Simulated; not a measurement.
# Ba2Ru2Na2H6, a composed functional: a self-consistent calculation at fixed positions

Program: an electronic-structure code (development build), plane waves with its own PAW datasets. The cell is a known structure type with other elements put in, then strained and with its atoms displaced. It was generated, and needn't be a real material.

## Input

Lengths are in Å, energies in eV and positions fractional. Keys for the starting density, mixing and convergence are left out.

```yaml
crystal:
  lattice:
    - [3.045796, 5.261996, -0.004215]
    - [-3.032564, 5.254356, -0.015182]
    - [0.01099, -0.011223, 6.064154]
  atoms:
    - { symbol: Ba, position: [0.666989, 0.67041, 0.24509] }
    - { symbol: Ba, position: [0.332063, 0.32802, 0.747426] }
    - { symbol: Ru, position: [0.327447, 0.329238, 0.249683] }
    - { symbol: Ru, position: [0.663592, 0.672521, 0.751171] }
    - { symbol: Na, position: [0.002591, 0.995694, 0.003214] }
    - { symbol: Na, position: [0.999687, 0.99421, 0.505595] }
    - { symbol: H, position: [0.155541, 0.154952, 0.247008] }
    - { symbol: H, position: [0.848666, 0.306663, 0.750677] }
    - { symbol: H, position: [0.696325, 0.151253, 0.249968] }
    - { symbol: H, position: [0.844897, 0.839591, 0.760103] }
    - { symbol: H, position: [0.157298, 0.694498, 0.25452] }
    - { symbol: H, position: [0.309412, 0.842413, 0.743992] }
kpoints:
  mp_grid: { grid: [4, 4, 3], shift: [0.5, 0.5, 0.0] }
magnetization:
  spin_polarized: false
scf:
  occupations: { method: gaussian, width: 0.0261 }
  lower_state_search: "off"
hamiltonian:
  pseudopotentials: { kind: paw }
  xc: { exchange: r2scan, correlation: pbesol }
basis:
  ecutwfc: 500
```

## Result

- Free energy: -26823.4668 eV per cell, -2235.2889 eV per atom (its zero depends on the PAW datasets)
- Energy extrapolated to zero smearing: -26823.4628 eV per cell
- Valence electrons: 76
- k-points at the start of the run: 24
- Spin: not polarised

Electrons near each atom are the smooth valence density's integral over a sphere (radii in Å: Ba 1.40, Ru 1.40, Na 1.40, H 0.66). The spheres may overlap, only waves up to 11 Å⁻¹ are summed, and the values aren't ionic charges.

| Atom | Electrons |
|---|---|
| Ba 1 | 7.40 |
| Ba 2 | 7.40 |
| Ru 3 | 15.01 |
| Ru 4 | 15.03 |
| Na 5 | 8.35 |
| Na 6 | 8.35 |
| H 7 | 0.66 |
| H 8 | 0.64 |
| H 9 | 0.64 |
| H 10 | 0.66 |
| H 11 | 0.64 |
| H 12 | 0.65 |

Long-wave Fourier components of the smooth valence density, as its integral over the cell times exp(-iG·r), in electrons:

| h k l | d, Å | Re | Im |
|---|---|---|---|
| 0 0 1 | 6.064 | 0.26 | 0.11 |
| 1 0 0 | 5.268 | -2.75 | -0.52 |
| 1 1 0 | 5.258 | -4.33 | -0.03 |
| 0 1 0 | 5.257 | -1.99 | 0.58 |
| 0 1 -1 | 3.982 | 13.1 | -0.02 |
| 1 1 -1 | 3.980 | -12.8 | -0.86 |
| 1 0 1 | 3.980 | -13.1 | -0.22 |
| 1 0 -1 | 3.974 | 13.0 | 0.66 |
| 1 1 1 | 3.965 | 12.5 | 0.01 |
| 0 1 1 | 3.962 | -13.2 | 0.38 |
| 2 1 0 | 3.040 | 38.6 | 1.24 |
| 1 -1 0 | 3.039 | 38.7 | 0.18 |
| 1 2 0 | 3.033 | 38.6 | 1.20 |
| 0 0 2 | 3.032 | -17.0 | -0.89 |

This state isn't known to be the ground state.
